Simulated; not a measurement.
# O8Cu2Sr4, PBE: a self-consistent calculation at fixed positions

Program: an electronic-structure code (development build), plane waves with its own PAW datasets. The cell is a known structure type with other elements put in, at an estimated volume. It was generated, and needn't be a real material.

## Input

Lengths are in Å, energies in eV and positions fractional. Keys for the starting density, mixing and convergence are left out.

```yaml
crystal:
  lattice:
    - [0.0, 3.98057566, 0.0]
    - [3.98057566, 0.0, 0.0]
    - [3.98057666, 3.98057666, -12.30029976]
  atoms:
    - { symbol: O, position: [0.5, 0.0, 0.0] }
    - { symbol: O, position: [0.5, 0.0, 0.5] }
    - { symbol: O, position: [0.0, 0.5, 0.0] }
    - { symbol: O, position: [0.0, 0.5, 0.5] }
    - { symbol: O, position: [0.75, 0.25, 0.25] }
    - { symbol: O, position: [0.75, 0.25, 0.75] }
    - { symbol: O, position: [0.25, 0.75, 0.25] }
    - { symbol: O, position: [0.25, 0.75, 0.75] }
    - { symbol: Cu, position: [0.0, 0.0, 0.0] }
    - { symbol: Cu, position: [0.0, 0.0, 0.5] }
    - { symbol: Sr, position: [0.3531, 0.3531, 0.1469] }
    - { symbol: Sr, position: [0.3531, 0.3531, 0.6469] }
    - { symbol: Sr, position: [0.6469, 0.6469, 0.3531] }
    - { symbol: Sr, position: [0.6469, 0.6469, 0.8531] }
kpoints:
  mp_grid: { grid: [5, 5, 2], shift: [0.5, 0.5, 0.0] }
magnetization:
  spin_polarized: true
  magnetic_field: -30.32
scf:
  occupations: { method: fermi_dirac }
hamiltonian:
  pseudopotentials: { kind: paw }
  xc: pbe
basis:
  ecutwfc: 420
```

## Result

- Free energy: -31967.9922 eV per cell, -2283.4280 eV per atom (its zero depends on the PAW datasets)
- Energy extrapolated to zero smearing: -31967.8277 eV per cell
- Valence electrons: 126
- k-points at the start of the run: 18
- Spin: collinear
- Total spin moment of the cell: about -4.5 μB

Electrons near each atom are the smooth valence density's integral over a sphere (radii in Å: O 0.95, Cu 1.40, Sr 1.40). The spheres may overlap, only waves up to 11 Å⁻¹ are summed, and the values aren't ionic charges. The spin moments are the program's own, from other spheres that don't overlap.

| Atom | Electrons | Spin moment, μB |
|---|---|---|
| O 1 | 5.58 | -0.23 |
| O 2 | 5.58 | -0.23 |
| O 3 | 5.58 | -0.23 |
| O 4 | 5.58 | -0.23 |
| O 5 | 5.54 | -0.67 |
| O 6 | 5.54 | -0.67 |
| O 7 | 5.54 | -0.67 |
| O 8 | 5.54 | -0.67 |
| Cu 9 | 18.76 | -0.29 |
| Cu 10 | 18.76 | -0.29 |
| Sr 11 | 8.26 | -0.01 |
| Sr 12 | 8.26 | -0.01 |
| Sr 13 | 8.26 | -0.01 |
| Sr 14 | 8.26 | -0.01 |

Long-wave Fourier components of the smooth valence density, as its integral over the cell times exp(-iG·r), in electrons:

| h k l | d, Å | Re | Im |
|---|---|---|---|
| 0 0 2 | 6.150 | 26.3 | 0.00 |
| 0 1 2 | 3.787 | 16.9 | 0.00 |
| 1 0 2 | 3.787 | 16.9 | 0.00 |
| 0 1 0 | 3.787 | 16.9 | 0.00 |
| 1 0 0 | 3.787 | 16.9 | 0.00 |
| 0 0 4 | 3.075 | 49.0 | 0.00 |
| 0 1 4 | 2.856 | 44.7 | 0.00 |
| 1 0 4 | 2.856 | 44.7 | 0.00 |
| 0 1 -2 | 2.856 | 44.7 | 0.00 |
| 1 0 -2 | 2.856 | 44.7 | 0.00 |
| 1 -1 0 | 2.815 | 10.9 | 0.00 |
| 1 1 2 | 2.815 | 10.9 | 0.00 |
| 1 1 4 | 2.559 | 22.7 | 0.00 |
| 1 -1 2 | 2.559 | 22.7 | 0.00 |

This state isn't known to be the ground state.
